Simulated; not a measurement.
# C2SH4F2, PBE: a self-consistent calculation at fixed positions

Program: an electronic-structure code (development build), plane waves with its own PAW datasets. The system is an isolated atom, molecule or cluster in a periodic box.

## Input

Lengths are in Å, energies in eV and positions fractional. Keys for the starting density, mixing and convergence are left out.

```yaml
crystal:
  lattice:
    - [11.648153, 0.0, 0.0]
    - [0.0, 11.520129, 0.0]
    - [0.0, 0.0, 10.449013]
  atoms:
    - { symbol: C, position: [0.578267347, 0.562892229, 0.457046863] }
    - { symbol: S, position: [0.48068077, 0.477652485, 0.384038962] }
    - { symbol: C, position: [0.407402212, 0.402949531, 0.547515825] }
    - { symbol: H, position: [0.655496603, 0.550417489, 0.420799714] }
    - { symbol: H, position: [0.58930564, 0.535887704, 0.557078898] }
    - { symbol: F, position: [0.532433294, 0.651668124, 0.449618969] }
    - { symbol: H, position: [0.463229602, 0.386327685, 0.615961038] }
    - { symbol: F, position: [0.344503397, 0.509629163, 0.581072295] }
    - { symbol: H, position: [0.349196748, 0.348331876, 0.533320805] }
kpoints:
  mp_grid: { grid: [1, 1, 1], shift: [0.0, 0.0, 0.0] }
magnetization:
  spin_polarized: false
scf:
  occupations: { method: fixed }
  lower_state_search: "off"
hamiltonian:
  pseudopotentials: { kind: paw }
  xc: pbe
basis:
  ecutwfc: 420
```

## Result

- Free energy: -3079.1110 eV per cell, -342.1234 eV per atom (its zero depends on the PAW datasets)
- Valence electrons: 32
- k-points at the start of the run: 1
- Spin: not polarised

Electrons near each atom are the smooth valence density's integral over a sphere (radii in Å: C 1.06, S 1.32, H 0.66, F 0.96). The spheres may overlap, only waves up to 11 Å⁻¹ are summed, and the values aren't ionic charges.

| Atom | Electrons |
|---|---|
| C 1 | 6.16 |
| S 2 | 5.66 |
| C 3 | 4.55 |
| H 4 | 1.04 |
| H 5 | 0.89 |
| F 6 | 7.15 |
| H 7 | 1.02 |
| F 8 | 6.73 |
| H 9 | 1.10 |

Long-wave Fourier components of the smooth valence density, as its integral over the cell times exp(-iG·r), in electrons:

| h k l | d, Å | Re | Im |
|---|---|---|---|
| 1 0 0 | 11.648 | -25.7 | -5.11 |
| 0 1 0 | 11.520 | -26.3 | 3.71 |
| 0 0 1 | 10.449 | -27.3 | -1.80 |
| 1 1 0 | 8.191 | 17.0 | 1.33 |
| 1 -1 0 | 8.191 | 24.3 | 8.73 |
| 1 0 1 | 7.778 | 26.1 | 7.20 |
| 1 0 -1 | 7.778 | 17.6 | 1.07 |
| 0 1 1 | 7.740 | 24.7 | -2.72 |
| 0 1 -1 | 7.740 | 19.7 | -4.72 |
| 1 1 1 | 6.446 | -20.1 | -2.33 |
| 1 1 -1 | 6.446 | -8.01 | 1.62 |
| 1 -1 1 | 6.446 | -22.2 | -10.3 |
| 1 -1 -1 | 6.446 | -19.2 | -5.34 |
| 2 0 0 | 5.824 | 12.0 | 4.59 |

This state isn't known to be the ground state.
